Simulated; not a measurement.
# SiSTe2, a composed functional: a self-consistent calculation at fixed positions

Program: an electronic-structure code (development build), plane waves with its own PAW datasets. The cell is a known structure type with other elements put in, at an estimated volume. It was generated, and needn't be a real material.

## Input

Lengths are in Å, energies in eV and positions fractional. Keys for the starting density, mixing and convergence are left out.

```yaml
crystal:
  lattice:
    - [4.155881, 0.0, 0.0]
    - [-2.07794, 3.599099, 0.0]
    - [-2.07794, 1.1997, 7.394361]
  atoms:
    - { symbol: Si, position: [0.0, 0.0, 0.0] }
    - { symbol: S, position: [0.5, 0.5, 0.5] }
    - { symbol: Te, position: [0.2401, 0.7599, 0.7203] }
    - { symbol: Te, position: [0.7599, 0.2401, 0.2797] }
kpoints:
  mp_grid: { grid: [5, 5, 3], shift: [0.5, 0.5, 0.0] }
magnetization:
  spin_polarized: false
scf:
  occupations: { method: fermi_dirac, width: 0.0204 }
  lower_state_search: "off"
hamiltonian:
  pseudopotentials: { kind: paw }
  xc: { exchange: { rpbe: 0.67, rpw86: 0.33 }, correlation: lyp }
basis:
  ecutwfc: 420
```

## Result

- Free energy: -15548.5051 eV per cell, -3887.1263 eV per atom (its zero depends on the PAW datasets)
- Energy extrapolated to zero smearing: -15548.5040 eV per cell
- Valence electrons: 42
- k-points at the start of the run: 24
- Spin: not polarised

Electrons near each atom are the smooth valence density's integral over a sphere (radii in Å: Si 1.40, S 1.32, Te 1.40). The spheres may overlap, only waves up to 11 Å⁻¹ are summed, and the values aren't ionic charges.

| Atom | Electrons |
|---|---|
| Si 1 | 2.74 |
| S 2 | 5.12 |
| Te 3 | 13.94 |
| Te 4 | 13.94 |

Long-wave Fourier components of the smooth valence density, as its integral over the cell times exp(-iG·r), in electrons:

| h k l | d, Å | Re | Im |
|---|---|---|---|
| 0 0 1 | 7.394 | -7.32 | 0.00 |
| 0 0 2 | 3.697 | -15.3 | 0.00 |
| 0 1 0 | 3.553 | -0.47 | 0.00 |
| 1 -1 -1 | 3.553 | -0.48 | 0.00 |
| 1 0 0 | 3.553 | -0.47 | 0.00 |
| 0 1 1 | 3.423 | -16.0 | 0.00 |
| 1 0 -1 | 3.423 | -16.0 | 0.00 |
| 1 -1 0 | 3.423 | -16.1 | 0.00 |
| 0 1 -1 | 3.019 | 21.9 | 0.00 |
| 1 0 1 | 3.019 | 21.9 | 0.00 |
| 1 -1 -2 | 3.019 | 21.9 | 0.00 |
| 0 1 2 | 2.795 | 3.85 | 0.00 |
| 1 -1 1 | 2.795 | 3.85 | 0.00 |
| 1 0 -2 | 2.795 | 3.85 | 0.00 |

This state isn't known to be the ground state.
